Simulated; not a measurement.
# As2Rh2La2, PBE with spin-orbit coupling: a self-consistent calculation at fixed positions

Program: an electronic-structure code (development build), plane waves with its own PAW datasets. The cell is strained, with displaced atoms. It was generated, and needn't be a real material.

## Input

Lengths are in Å, energies in eV and positions fractional. Keys for the starting density, mixing and convergence are left out.

```yaml
crystal:
  lattice:
    - [0.005956, 4.255595, 0.001584]
    - [4.255952, 0.005956, -0.007191]
    - [2.143792, 2.127947, -7.610967]
  atoms:
    - { symbol: As, position: [0.996274, 0.016339, 0.004848] }
    - { symbol: As, position: [0.761557, 0.196778, 0.524754] }
    - { symbol: Rh, position: [0.22597, 0.155868, 0.647417], spin: 1, spin_axis: [0.26181, 0.25987, -0.92948] }
    - { symbol: Rh, position: [0.935505, 0.434442, 0.181168], spin: 1, spin_axis: [0.26181, 0.25987, -0.92948] }
    - { symbol: La, position: [0.604353, 0.542478, 0.821886] }
    - { symbol: La, position: [0.272923, 0.838503, 0.332743] }
kpoints:
  mp_grid: { grid: [5, 5, 3], shift: [0.5, 0.0, 0.0] }
magnetization:
  noncollinear: true
  spin_orbit: true
scf:
  occupations: { method: fermi_dirac }
hamiltonian:
  pseudopotentials: { kind: paw_fr }
  xc: pbe
basis:
  ecutwfc: 420
```

## Result

- Free energy: -35038.7420 eV per cell, -5839.7903 eV per atom (its zero depends on the PAW datasets)
- Energy extrapolated to zero smearing: -35038.6756 eV per cell
- Valence electrons: 86
- k-points at the start of the run: 75
- Spin: spinor wavefunctions, with every site's spin moment under 0.01 μB

Electrons near each atom are the smooth valence density's integral over a sphere (radii in Å: As 1.40, Rh 1.40, La 1.40). The spheres may overlap, only waves up to 11 Å⁻¹ are summed, and the values aren't ionic charges.

| Atom | Electrons |
|---|---|
| As 1 | 14.20 |
| As 2 | 14.55 |
| Rh 3 | 16.49 |
| Rh 4 | 16.29 |
| La 5 | 8.19 |
| La 6 | 8.23 |

Long-wave Fourier components of the smooth valence density, as its integral over the cell times exp(-iG·r), in electrons:

| h k l | d, Å | Re | Im |
|---|---|---|---|
| 0 0 1 | 7.608 | -3.26 | 0.30 |
| 0 1 1 | 4.102 | 3.08 | 21.4 |
| 1 0 0 | 4.099 | 21.2 | 1.95 |
| 1 0 1 | 4.098 | 17.9 | -10.1 |
| 0 1 0 | 4.095 | 8.38 | -21.9 |
| 0 0 2 | 3.804 | 4.40 | -16.8 |
| 0 1 2 | 3.266 | 0.40 | -8.92 |
| 1 0 -1 | 3.261 | 6.87 | 13.1 |
| 1 0 2 | 3.259 | 4.04 | -2.82 |
| 0 1 -1 | 3.255 | -11.5 | 2.34 |
| 1 1 1 | 3.014 | 0.52 | -1.35 |
| 1 -1 0 | 3.005 | -0.24 | -2.38 |
| 1 1 2 | 2.804 | 15.0 | 24.2 |
| 1 1 0 | 2.800 | 9.26 | -17.5 |

This state isn't known to be the ground state.
